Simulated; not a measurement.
# B2Au2La2, r2SCAN with spin-orbit coupling: a self-consistent calculation at fixed positions

Program: an electronic-structure code (development build), plane waves with its own PAW datasets. The cell is a known structure type with other elements put in, then strained and with its atoms displaced. It was generated, and needn't be a real material.

## Input

Lengths are in Å, energies in eV and positions fractional. Keys for the starting density, mixing and convergence are left out.

```yaml
crystal:
  lattice:
    - [2.160034, 3.714915, 0.025177]
    - [-2.13739, 3.701841, 0.023149]
    - [0.003512, 0.048332, 7.448001]
  atoms:
    - { symbol: B, position: [0.330031, 0.284614, 0.47618] }
    - { symbol: B, position: [0.596835, 0.660521, 0.974531] }
    - { symbol: Au, position: [0.337339, 0.351904, 0.027331] }
    - { symbol: Au, position: [0.701282, 0.63355, 0.481561] }
    - { symbol: La, position: [0.024711, 0.970587, 0.244055] }
    - { symbol: La, position: [0.9522, 2.7e-05, 0.724866] }
kpoints:
  mp_grid: { grid: [5, 5, 3], shift: [0.5, 0.0, 0.5] }
magnetization:
  noncollinear: true
  spin_orbit: true
scf:
  occupations: { method: fermi_dirac }
hamiltonian:
  pseudopotentials: { kind: paw_fr }
  xc: r2scan
basis:
  ecutwfc: 500
```

## Result

- Free energy: -39092.3656 eV per cell, -6515.3943 eV per atom (its zero depends on the PAW datasets)
- Energy extrapolated to zero smearing: -39092.2942 eV per cell
- Valence electrons: 66
- k-points at the start of the run: 38
- Spin: spinor wavefunctions, with every site's spin moment under 0.01 μB

Electrons near each atom are the smooth valence density's integral over a sphere (radii in Å: B 1.15, Au 1.40, La 1.40). The spheres may overlap, only waves up to 11 Å⁻¹ are summed, and the values aren't ionic charges.

| Atom | Electrons |
|---|---|
| B 1 | 2.46 |
| B 2 | 2.48 |
| Au 3 | 18.07 |
| Au 4 | 18.08 |
| La 5 | 8.31 |
| La 6 | 8.19 |

Long-wave Fourier components of the smooth valence density, as its integral over the cell times exp(-iG·r), in electrons:

| h k l | d, Å | Re | Im |
|---|---|---|---|
| 0 0 1 | 7.447 | -1.23 | -5.11 |
| 1 0 0 | 3.728 | -3.08 | 1.58 |
| 0 0 2 | 3.724 | 19.1 | -2.47 |
| 0 1 0 | 3.708 | -7.95 | -0.04 |
| 1 1 0 | 3.708 | -2.91 | 2.08 |
| 1 0 1 | 3.344 | -6.76 | -19.6 |
| 1 1 1 | 3.337 | 2.32 | 21.2 |
| 0 1 1 | 3.327 | -0.39 | -14.4 |
| 1 0 -1 | 3.324 | -0.85 | -22.0 |
| 0 1 -1 | 3.312 | 0.17 | -18.7 |
| 1 1 -1 | 3.302 | 2.33 | 18.2 |
| 1 1 2 | 2.645 | -9.73 | -2.28 |
| 1 0 2 | 2.644 | -20.2 | 0.16 |
| 0 1 2 | 2.635 | -23.7 | -1.96 |

A later search on this cell and these settings reached a lower state, so the state above isn't the ground state.
